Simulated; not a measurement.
# Pr2Lu2Se6, PBE: a self-consistent calculation at fixed positions

Program: an electronic-structure code (development build), plane waves with its own PAW datasets. The cell matches entry 4338939 of the Crystallography Open Database, at 1.020 times its volume per atom.

## Input

Lengths are in Å, energies in eV and positions fractional. Keys for the starting density, mixing and convergence are left out.

```yaml
crystal:
  lattice:
    - [2.01591072, 6.54119038, 0.0]
    - [2.01591072, -6.54119038, 0.0]
    - [0.0, 0.0, -9.93056988]
  atoms:
    - { symbol: Pr, position: [0.74823, 0.25177, 0.75], spin: 2.0 }
    - { symbol: Pr, position: [0.25177, 0.74823, 0.25], spin: 2.0 }
    - { symbol: Lu, position: [0.0, 0.0, 0.0] }
    - { symbol: Lu, position: [0.0, 0.0, 0.5] }
    - { symbol: Se, position: [0.35622, 0.64378, 0.93766] }
    - { symbol: Se, position: [0.64378, 0.35622, 0.43766] }
    - { symbol: Se, position: [0.64378, 0.35622, 0.06234] }
    - { symbol: Se, position: [0.35622, 0.64378, 0.56234] }
    - { symbol: Se, position: [0.08646, 0.91354, 0.75] }
    - { symbol: Se, position: [0.91354, 0.08646, 0.25] }
kpoints:
  mp_grid: { grid: [5, 5, 2], shift: [0.0, 0.0, 0.5] }
magnetization:
  spin_polarized: true
scf:
  occupations: { method: gaussian, width: 0.0224 }
hamiltonian:
  pseudopotentials: { kind: paw }
  xc: pbe
total_charge: -1
basis:
  ecutwfc: 420
```

## Result

- Free energy: -76155.6286 eV per cell, -7615.5629 eV per atom (its zero depends on the PAW datasets)
- Energy extrapolated to zero smearing: -76155.6254 eV per cell
- Valence electrons: 173
- k-points at the start of the run: 25 (the crystal's symmetry wasn't imposed)
- Spin: collinear
- Total spin moment of the cell: about 4.8 μB

Electrons near each atom are the smooth valence density's integral over a sphere (radii in Å: Pr 1.40, Lu 1.40, Se 1.40). The spheres may overlap, only waves up to 11 Å⁻¹ are summed, and the values aren't ionic charges. The spin moments are the program's own, from other spheres that don't overlap.

| Atom | Electrons | Spin moment, μB |
|---|---|---|
| Pr 1 | 10.44 | 2.28 |
| Pr 2 | 10.44 | 2.28 |
| Lu 3 | 22.88 | 0.01 |
| Lu 4 | 22.88 | 0.01 |
| Se 5 | 15.13 | -0.02 |
| Se 6 | 15.13 | -0.02 |
| Se 7 | 15.13 | -0.02 |
| Se 8 | 15.13 | -0.02 |
| Se 9 | 15.23 | -0.02 |
| Se 10 | 15.23 | -0.02 |

Long-wave Fourier components of the smooth valence density, as its integral over the cell times exp(-iG·r), in electrons:

| h k l | d, Å | Re | Im |
|---|---|---|---|
| 1 -1 0 | 6.541 | 24.1 | 0.00 |
| 1 -1 1 | 5.463 | 4.49 | 0.00 |
| 1 -1 -1 | 5.463 | -4.49 | 0.00 |
| 0 0 2 | 4.965 | 35.4 | 0.00 |
| 1 -1 2 | 3.955 | 34.3 | 0.00 |
| 1 -1 -2 | 3.955 | 34.3 | 0.00 |
| 0 1 0 | 3.853 | 28.9 | 0.00 |
| 1 0 0 | 3.853 | 28.9 | 0.00 |
| 0 1 1 | 3.592 | -13.1 | 0.00 |
| 0 1 -1 | 3.592 | 13.1 | 0.00 |
| 1 0 1 | 3.592 | 13.1 | 0.00 |
| 1 0 -1 | 3.592 | -13.1 | 0.00 |
| 2 -2 0 | 3.271 | -5.57 | 0.00 |
| 2 -2 1 | 3.107 | 25.7 | 0.00 |

This state isn't known to be the ground state. An open f shell has many self-consistent states, and a run often ends in a higher one.
